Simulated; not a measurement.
# O6W2, a composed functional: a self-consistent calculation at fixed positions

Program: an electronic-structure code (development build), plane waves with its own PAW datasets. The cell is strained, with displaced atoms. It was generated, and needn't be a real material.

## Input

Lengths are in Å, energies in eV and positions fractional. Keys for the starting density, mixing and convergence are left out.

```yaml
crystal:
  lattice:
    - [5.30028159, 0.04298569, 0.13496331]
    - [0.04298569, 5.61345752, -0.06818256]
    - [0.09093875, -0.04594165, 3.82317409]
  atoms:
    - { symbol: O, position: [0.27112637, 0.24957118, 0.47653459] }
    - { symbol: O, position: [0.77219952, 0.76308102, 0.53570513] }
    - { symbol: W, position: [0.23787841, 0.24850887, 0.93660322] }
    - { symbol: W, position: [0.73170951, 0.75442569, 0.09587922] }
    - { symbol: O, position: [0.99372286, 0.99694759, 0.99741495] }
    - { symbol: O, position: [0.49394169, 0.99326761, 0.02119156] }
    - { symbol: O, position: [0.50373635, 0.51368067, 0.99978001] }
    - { symbol: O, position: [0.99690412, 0.48256762, 0.99228461] }
kpoints:
  mp_grid: { grid: [4, 3, 5], shift: [0.5, 0.5, 0.5] }
magnetization:
  spin_polarized: false
scf:
  occupations: { method: fermi_dirac, width: 0.0118 }
  lower_state_search: "off"
hamiltonian:
  pseudopotentials: { kind: paw }
  xc:
    exchange: { pbe: { weight: 1.0, kappa: 0.821, mu: 0.1223 } }
    correlation: { pbe: { weight: 1.0, beta: 0.0417 } }
basis:
  ecutwfc: 420
```

## Result

- Free energy: -23885.2834 eV per cell, -2985.6604 eV per atom (its zero depends on the PAW datasets)
- Energy extrapolated to zero smearing: -23885.2834 eV per cell
- Valence electrons: 64
- k-points at the start of the run: 30
- Spin: not polarised

Electrons near each atom are the smooth valence density's integral over a sphere (radii in Å: O 0.95, W 1.40). The spheres may overlap, only waves up to 11 Å⁻¹ are summed, and the values aren't ionic charges.

| Atom | Electrons |
|---|---|
| O 1 | 5.81 |
| O 2 | 5.85 |
| W 3 | 13.43 |
| W 4 | 13.63 |
| O 5 | 5.71 |
| O 6 | 5.76 |
| O 7 | 5.71 |
| O 8 | 5.75 |

Long-wave Fourier components of the smooth valence density, as its integral over the cell times exp(-iG·r), in electrons:

| h k l | d, Å | Re | Im |
|---|---|---|---|
| 0 1 0 | 5.612 | 0.94 | 0.19 |
| 1 0 0 | 5.295 | -0.37 | 0.20 |
| 1 1 0 | 3.884 | -27.6 | -1.13 |
| 1 -1 0 | 3.820 | 27.4 | 1.84 |
| 0 0 1 | 3.819 | 25.6 | -1.53 |
| 0 1 -1 | 3.194 | -5.74 | 0.32 |
| 1 0 1 | 3.173 | 5.31 | 1.39 |
| 0 1 1 | 3.121 | 5.36 | -1.23 |
| 1 0 -1 | 3.027 | -5.39 | -2.24 |
| 0 2 0 | 2.806 | -4.68 | 1.66 |
| 1 -1 1 | 2.775 | 3.28 | 2.39 |
| 1 1 1 | 2.749 | -3.18 | -2.27 |
| 1 1 -1 | 2.697 | -2.59 | -4.72 |
| 2 0 0 | 2.647 | -3.62 | 0.32 |

This state isn't known to be the ground state.
